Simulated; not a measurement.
# NaFe4As3, revPBE with spin-orbit coupling: a self-consistent calculation at fixed positions

Program: an electronic-structure code (development build), plane waves with its own PAW datasets. The cell is a known structure type with other elements put in, at an estimated volume. It was generated, and needn't be a real material.

## Input

Lengths are in Å, energies in eV and positions fractional. Keys for the starting density, mixing and convergence are left out.

```yaml
crystal:
  lattice:
    - [2.060325, 3.568582, 0.0]
    - [-2.060325, 3.568582, 0.0]
    - [0.0, -2.379054, 10.825261]
  atoms:
    - { symbol: Na, position: [0.5, 0.5, 0.5] }
    - { symbol: Fe, position: [0.09206, 0.09206, 0.27618], spin: 4, spin_axis: [0.0, -0.21465, 0.97669] }
    - { symbol: Fe, position: [0.90794, 0.90794, 0.72382], spin: -4, spin_axis: [0.0, -0.21465, 0.97669] }
    - { symbol: Fe, position: [0.3006, 0.3006, 0.9018], spin: 4, spin_axis: [0.0, -0.21465, 0.97669] }
    - { symbol: Fe, position: [0.6994, 0.6994, 0.0982], spin: -4, spin_axis: [0.0, -0.21465, 0.97669] }
    - { symbol: As, position: [0.22599, 0.22599, 0.67797] }
    - { symbol: As, position: [0.77401, 0.77401, 0.32203] }
    - { symbol: As, position: [0.0, 0.0, 0.0] }
kpoints:
  mp_grid: { grid: [5, 5, 2], shift: [0.0, 0.0, 0.5] }
magnetization:
  noncollinear: true
  spin_orbit: true
scf:
  occupations: { method: methfessel_paxton, width: 0.0109 }
hamiltonian:
  pseudopotentials: { kind: paw_fr }
  xc: revpbe
basis:
  ecutwfc: 420
```

## Result

- Free energy: -34004.9425 eV per cell, -4250.6178 eV per atom (its zero depends on the PAW datasets)
- Energy extrapolated to zero smearing: -34004.9425 eV per cell
- Valence electrons: 118
- k-points at the start of the run: 25
- Spin: spinor wavefunctions
- Total spin moment of the cell: about (0.0, 0.0, 0.0) μB

Electrons near each atom are the smooth valence density's integral over a sphere (radii in Å: Na 1.40, Fe 1.40, As 1.40). The spheres may overlap, only waves up to 11 Å⁻¹ are summed, and the values aren't ionic charges. The spin moments are the program's own, under a smooth weight round each atom that overlaps its neighbours', so an atom can show some of a neighbour's spin and they needn't add up to the total.

| Atom | Electrons | Spin moment (x, y, z), μB |
|---|---|---|
| Na 1 | 8.30 | 0.00, 0.00, 0.00 |
| Fe 2 | 15.37 | 0.00, -2.63, -0.17 |
| Fe 3 | 15.37 | 0.00, 2.63, 0.17 |
| Fe 4 | 15.30 | 0.00, -2.61, -0.15 |
| Fe 5 | 15.30 | 0.00, 2.61, 0.15 |
| As 6 | 14.29 | 0.00, 0.02, 0.00 |
| As 7 | 14.29 | 0.00, -0.02, 0.00 |
| As 8 | 14.14 | 0.00, 0.00, 0.00 |

Long-wave Fourier components of the smooth valence density, as its integral over the cell times exp(-iG·r), in electrons:

| h k l | d, Å | Re | Im |
|---|---|---|---|
| 0 0 1 | 10.825 | 13.3 | 0.00 |
| 0 0 2 | 5.413 | -12.7 | 0.00 |
| 0 0 3 | 3.608 | 30.9 | 0.00 |
| 0 1 0 | 3.547 | 20.3 | 0.00 |
| 1 0 0 | 3.547 | 20.3 | 0.00 |
| 1 1 -1 | 3.547 | 20.3 | 0.00 |
| 0 1 -1 | 3.485 | -12.9 | 0.00 |
| 1 0 -1 | 3.485 | -12.9 | 0.00 |
| 1 1 0 | 3.485 | -12.9 | 0.00 |
| 0 1 1 | 3.267 | 25.8 | 0.00 |
| 1 0 1 | 3.267 | 25.8 | 0.00 |
| 1 1 -2 | 3.267 | 25.8 | 0.00 |
| 0 1 -2 | 3.128 | -28.1 | 0.00 |
| 1 0 -2 | 3.128 | -28.1 | 0.00 |

A later search on this cell and these settings reached a state 16 meV per atom lower, so the state above isn't the ground state.
